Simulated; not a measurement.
# NaRbCs2Sn6, r2SCAN: a self-consistent calculation at fixed positions

Program: an electronic-structure code (development build), plane waves with its own PAW datasets. The cell is a known structure type with other elements put in, at an estimated volume. It was generated, and needn't be a real material.

## Input

Lengths are in Å, energies in eV and positions fractional. Keys for the starting density, mixing and convergence are left out.

```yaml
crystal:
  lattice:
    - [0.0, 5.465603, 5.465603]
    - [5.465603, 0.0, 5.465603]
    - [5.465603, 5.465603, 0.0]
  atoms:
    - { symbol: Na, position: [0.0, 0.0, 0.0] }
    - { symbol: Rb, position: [0.5, 0.5, 0.5] }
    - { symbol: Cs, position: [0.25, 0.25, 0.25] }
    - { symbol: Cs, position: [0.75, 0.75, 0.75] }
    - { symbol: Sn, position: [0.7477, 0.2523, 0.2523] }
    - { symbol: Sn, position: [0.2523, 0.7477, 0.2523] }
    - { symbol: Sn, position: [0.2523, 0.7477, 0.7477] }
    - { symbol: Sn, position: [0.7477, 0.2523, 0.7477] }
    - { symbol: Sn, position: [0.2523, 0.2523, 0.7477] }
    - { symbol: Sn, position: [0.7477, 0.7477, 0.2523] }
kpoints:
  mp_grid: { grid: [3, 3, 3], shift: [0.0, 0.0, 0.0] }
magnetization:
  spin_polarized: false
scf:
  occupations: { method: methfessel_paxton, width: 0.0123 }
  lower_state_search: "off"
hamiltonian:
  pseudopotentials: { kind: paw }
  xc: r2scan
basis:
  ecutwfc: 500
```

## Result

- Free energy: -52361.7048 eV per cell, -5236.1705 eV per atom (its zero depends on the PAW datasets)
- Energy extrapolated to zero smearing: -52361.7048 eV per cell
- Valence electrons: 120
- k-points at the start of the run: 4
- Spin: not polarised

Electrons near each atom are the smooth valence density's integral over a sphere (radii in Å: Na 1.40, Rb 1.40, Cs 1.40, Sn 1.40). The spheres may overlap, only waves up to 11 Å⁻¹ are summed, and the values aren't ionic charges.

| Atom | Electrons |
|---|---|
| Na 1 | 8.69 |
| Rb 2 | 8.03 |
| Cs 3 | 6.72 |
| Cs 4 | 6.72 |
| Sn 5 | 12.14 |
| Sn 6 | 12.14 |
| Sn 7 | 12.14 |
| Sn 8 | 12.14 |
| Sn 9 | 12.14 |
| Sn 10 | 12.14 |

Long-wave Fourier components of the smooth valence density, as its integral over the cell times exp(-iG·r), in electrons:

| h k l | d, Å | Re | Im |
|---|---|---|---|
| 0 0 1 | 6.311 | -0.15 | 0.00 |
| 0 1 0 | 6.311 | -0.15 | 0.00 |
| 1 0 0 | 6.311 | -0.15 | 0.00 |
| 1 1 1 | 6.311 | -0.15 | 0.00 |
| 0 1 1 | 5.466 | 25.5 | 0.00 |
| 1 0 1 | 5.466 | 25.5 | 0.00 |
| 1 1 0 | 5.466 | 25.5 | 0.00 |
| 0 1 -1 | 3.865 | 2.05 | 0.00 |
| 1 0 -1 | 3.865 | 2.05 | 0.00 |
| 1 1 2 | 3.865 | 2.05 | 0.00 |
| 1 2 1 | 3.865 | 2.05 | 0.00 |
| 1 -1 0 | 3.865 | 2.05 | 0.00 |
| 2 1 1 | 3.865 | 2.05 | 0.00 |
| 0 1 2 | 3.296 | 2.54 | 0.00 |

This state isn't known to be the ground state.
